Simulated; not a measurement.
# Nd2Al8Co2, r2SCAN: a self-consistent calculation at fixed positions

Program: an electronic-structure code (development build), plane waves with its own PAW datasets. The cell is a known structure type with other elements put in, then strained and with its atoms displaced. It was generated, and needn't be a real material.

## Input

Lengths are in Å, energies in eV and positions fractional. Keys for the starting density, mixing and convergence are left out.

```yaml
crystal:
  lattice:
    - [7.998113, 0.020167, 0.185831]
    - [0.01069, 4.10141, 0.047346]
    - [0.16947, 0.081458, 7.130293]
  atoms:
    - { symbol: Nd, position: [0.283706, 0.990391, 0.433006] }
    - { symbol: Nd, position: [0.761017, 0.054191, 0.62222] }
    - { symbol: Al, position: [0.982862, 0.934149, 0.006961] }
    - { symbol: Al, position: [0.494107, 0.927475, 0.014961] }
    - { symbol: Al, position: [0.260767, 0.462721, 0.96105] }
    - { symbol: Al, position: [0.737315, 0.480886, 0.007046] }
    - { symbol: Co, position: [0.245901, 0.024303, 0.798609] }
    - { symbol: Co, position: [0.762429, 0.979946, 0.200794] }
    - { symbol: Al, position: [0.029735, 0.533171, 0.745254] }
    - { symbol: Al, position: [0.424584, 0.493664, 0.67962] }
    - { symbol: Al, position: [0.613739, 0.532839, 0.315607] }
    - { symbol: Al, position: [0.959616, 0.479036, 0.270854] }
kpoints:
  mp_grid: { grid: [3, 5, 3], shift: [0.5, 0.5, 0.0] }
magnetization:
  spin_polarized: false
scf:
  occupations: { method: methfessel_paxton, width: 0.2565 }
hamiltonian:
  pseudopotentials: { kind: paw }
  xc: r2scan
basis:
  ecutwfc: 500
```

## Result

- Free energy: -29272.6316 eV per cell, -2439.3860 eV per atom (its zero depends on the PAW datasets)
- Energy extrapolated to zero smearing: -29272.5613 eV per cell
- Valence electrons: 86
- k-points at the start of the run: 23
- Spin: not polarised

Electrons near each atom are the smooth valence density's integral over a sphere (radii in Å: Nd 1.40, Al 1.40, Co 1.39). The spheres may overlap, only waves up to 11 Å⁻¹ are summed, and the values aren't ionic charges.

| Atom | Electrons |
|---|---|
| Nd 1 | 11.56 |
| Nd 2 | 11.51 |
| Al 3 | 2.38 |
| Al 4 | 2.03 |
| Al 5 | 2.47 |
| Al 6 | 2.33 |
| Co 7 | 17.04 |
| Co 8 | 17.08 |
| Al 9 | 2.15 |
| Al 10 | 2.22 |
| Al 11 | 2.26 |
| Al 12 | 2.05 |

Long-wave Fourier components of the smooth valence density, as its integral over the cell times exp(-iG·r), in electrons:

| h k l | d, Å | Re | Im |
|---|---|---|---|
| 1 0 0 | 7.991 | 0.32 | 1.03 |
| 0 0 1 | 7.123 | -2.99 | 3.58 |
| 1 0 1 | 5.446 | 23.8 | 2.52 |
| 1 0 -1 | 5.198 | -18.2 | 1.33 |
| 0 1 0 | 4.101 | 40.6 | -1.90 |
| 2 0 0 | 3.996 | -42.2 | 6.67 |
| 1 1 0 | 3.655 | -0.81 | -0.70 |
| 1 -1 0 | 3.642 | 1.09 | -0.20 |
| 0 1 1 | 3.589 | 2.14 | 3.44 |
| 0 0 2 | 3.562 | -16.4 | -1.88 |
| 2 0 1 | 3.557 | 6.05 | -5.66 |
| 0 1 -1 | 3.519 | -9.13 | 0.16 |
| 2 0 -1 | 3.417 | 0.71 | -0.53 |
| 1 0 2 | 3.311 | 24.8 | -6.26 |

This state isn't known to be the ground state.
